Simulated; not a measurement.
# ZnCu2Se4Cd, a composed functional: a self-consistent calculation at fixed positions

Program: an electronic-structure code (development build), plane waves with its own PAW datasets. The cell is a known structure type with other elements put in, then strained and with its atoms displaced. It was generated, and needn't be a real material.

## Input

Lengths are in Å, energies in eV and positions fractional. Keys for the starting density, mixing and convergence are left out.

```yaml
crystal:
  lattice:
    - [0.061277, 5.556359, 0.188628]
    - [5.53222, 0.061277, 0.031859]
    - [2.766117, 2.62746, -5.217386]
  atoms:
    - { symbol: Zn, position: [0.515977, 0.476536, 0.998802] }
    - { symbol: Cu, position: [0.245952, 0.748834, 0.510166] }
    - { symbol: Cu, position: [0.749801, 0.269079, 0.4849] }
    - { symbol: Se, position: [0.406781, 0.377767, 0.718814] }
    - { symbol: Se, position: [0.593637, 0.176633, 0.249051] }
    - { symbol: Se, position: [0.910557, 0.914461, 0.65096] }
    - { symbol: Se, position: [0.149781, 0.593537, 0.251134] }
    - { symbol: Cd, position: [0.998108, 0.968089, 0.025089] }
kpoints:
  mp_grid: { grid: [4, 4, 4], shift: [0.0, 0.0, 0.5] }
magnetization:
  spin_polarized: false
scf:
  occupations: { method: fermi_dirac }
  lower_state_search: "off"
hamiltonian:
  pseudopotentials: { kind: paw }
  xc:
    exchange: { pbe: { weight: 1.0, kappa: 0.933, mu: 0.2799 } }
    correlation: lda
basis:
  ecutwfc: 420
```

## Result

- Free energy: -47266.3864 eV per cell, -5908.2983 eV per atom (its zero depends on the PAW datasets)
- Energy extrapolated to zero smearing: -47266.3065 eV per cell
- Valence electrons: 134
- k-points at the start of the run: 32
- Spin: not polarised

Electrons near each atom are the smooth valence density's integral over a sphere (radii in Å: Zn 1.40, Cu 1.40, Se 1.40, Cd 1.40). The spheres may overlap, only waves up to 11 Å⁻¹ are summed, and the values aren't ionic charges.

| Atom | Electrons |
|---|---|
| Zn 1 | 12.06 |
| Cu 2 | 18.94 |
| Cu 3 | 19.19 |
| Se 4 | 15.33 |
| Se 5 | 15.65 |
| Se 6 | 15.42 |
| Se 7 | 15.37 |
| Cd 8 | 18.87 |

Long-wave Fourier components of the smooth valence density, as its integral over the cell times exp(-iG·r), in electrons:

| h k l | d, Å | Re | Im |
|---|---|---|---|
| 0 0 1 | 5.318 | -17.7 | -6.01 |
| 1 0 0 | 5.060 | 4.02 | -2.52 |
| 0 1 0 | 4.928 | 0.89 | -5.17 |
| 0 1 1 | 4.886 | 0.37 | 1.98 |
| 1 0 1 | 4.786 | 2.17 | -2.51 |
| 1 1 1 | 3.959 | -6.99 | -0.47 |
| 1 -1 0 | 3.875 | -5.34 | -11.4 |
| 1 1 0 | 3.264 | 61.4 | 46.6 |
| 1 -1 -1 | 3.193 | 43.4 | -41.6 |
| 1 1 2 | 3.094 | 60.4 | -42.5 |
| 1 0 -1 | 3.083 | 0.12 | -0.20 |
| 1 -1 1 | 3.074 | 41.7 | 35.8 |
| 0 1 -1 | 2.999 | 5.40 | -2.84 |
| 0 1 2 | 2.971 | 18.4 | -0.07 |

This state isn't known to be the ground state.
